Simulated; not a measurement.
# Pt3CeGe2, r2SCAN +U: a self-consistent calculation at fixed positions

Program: an electronic-structure code (development build), plane waves with its own PAW datasets. The cell is a known structure type with other elements put in, then strained and with its atoms displaced. It was generated, and needn't be a real material.

## Input

Lengths are in Å, energies in eV and positions fractional. Keys for the starting density, mixing and convergence are left out.

```yaml
crystal:
  lattice:
    - [5.815063, 0.073501, 0.036795]
    - [-2.843878, 4.943571, 0.002117]
    - [0.026036, 0.016761, 4.115566]
  atoms:
    - { symbol: Pt, position: [0.557856, 0.031751, 0.455215] }
    - { symbol: Pt, position: [0.505412, 0.53648, 0.51222] }
    - { symbol: Pt, position: [0.980869, 0.469761, 0.495893] }
    - { symbol: Ce, position: [0.063062, 0.9402, 0.068363] }
    - { symbol: Ge, position: [0.359532, 0.659743, 0.025477] }
    - { symbol: Ge, position: [0.702207, 0.306455, 0.009579] }
kpoints:
  mp_grid: { grid: [4, 4, 5], shift: [0.5, 0.0, 0.5] }
magnetization:
  spin_polarized: false
scf:
  occupations: { method: fermi_dirac, width: 0.0337 }
hamiltonian:
  pseudopotentials: { kind: paw }
  xc: r2scan
  hubbard:
    projectors: all-electron-ortho-atomic
    sites: [{ species: Pt, l: d, u_eff: 3.21 }]
basis:
  ecutwfc: 500
```

## Result

- Free energy: -52804.1101 eV per cell, -8800.6850 eV per atom (its zero depends on the PAW datasets)
- Energy extrapolated to zero smearing: -52804.0914 eV per cell
- Valence electrons: 94
- k-points at the start of the run: 40
- Spin: not polarised

Electrons near each atom are the smooth valence density's integral over a sphere (radii in Å: Pt 1.40, Ce 1.40, Ge 1.40). The spheres may overlap, only waves up to 11 Å⁻¹ are summed, and the values aren't ionic charges.

| Atom | Electrons |
|---|---|
| Pt 1 | 17.33 |
| Pt 2 | 17.11 |
| Pt 3 | 17.21 |
| Ce 4 | 9.22 |
| Ge 5 | 13.18 |
| Ge 6 | 13.31 |

Eigenvalues of the Hubbard occupation matrices (for one spin):

- Pt 1 5d: 0.87 0.90 0.92 0.93 0.94
- Pt 2 5d: 0.88 0.89 0.91 0.94 0.95
- Pt 3 5d: 0.88 0.90 0.91 0.93 0.94

Long-wave Fourier components of the smooth valence density, as its integral over the cell times exp(-iG·r), in electrons:

| h k l | d, Å | Re | Im |
|---|---|---|---|
| 1 0 0 | 5.077 | -17.8 | 6.64 |
| 0 1 0 | 4.979 | -17.7 | -0.47 |
| 1 -1 0 | 4.966 | -22.4 | 4.78 |
| 0 0 1 | 4.115 | -12.1 | -8.47 |
| 1 0 1 | 3.220 | 5.13 | -4.60 |
| 0 1 1 | 3.184 | 7.77 | -2.17 |
| 1 -1 1 | 3.179 | 3.37 | -0.91 |
| 1 0 -1 | 3.174 | 5.63 | -6.69 |
| 0 1 -1 | 3.160 | 6.37 | 7.01 |
| 1 -1 -1 | 3.158 | 3.20 | -8.56 |
| 1 1 0 | 2.914 | 14.2 | -2.04 |
| 2 -1 0 | 2.907 | 6.09 | -20.3 |
| 1 -2 0 | 2.852 | 8.63 | -18.3 |
| 2 0 0 | 2.538 | 18.1 | -3.11 |

This state isn't known to be the ground state.
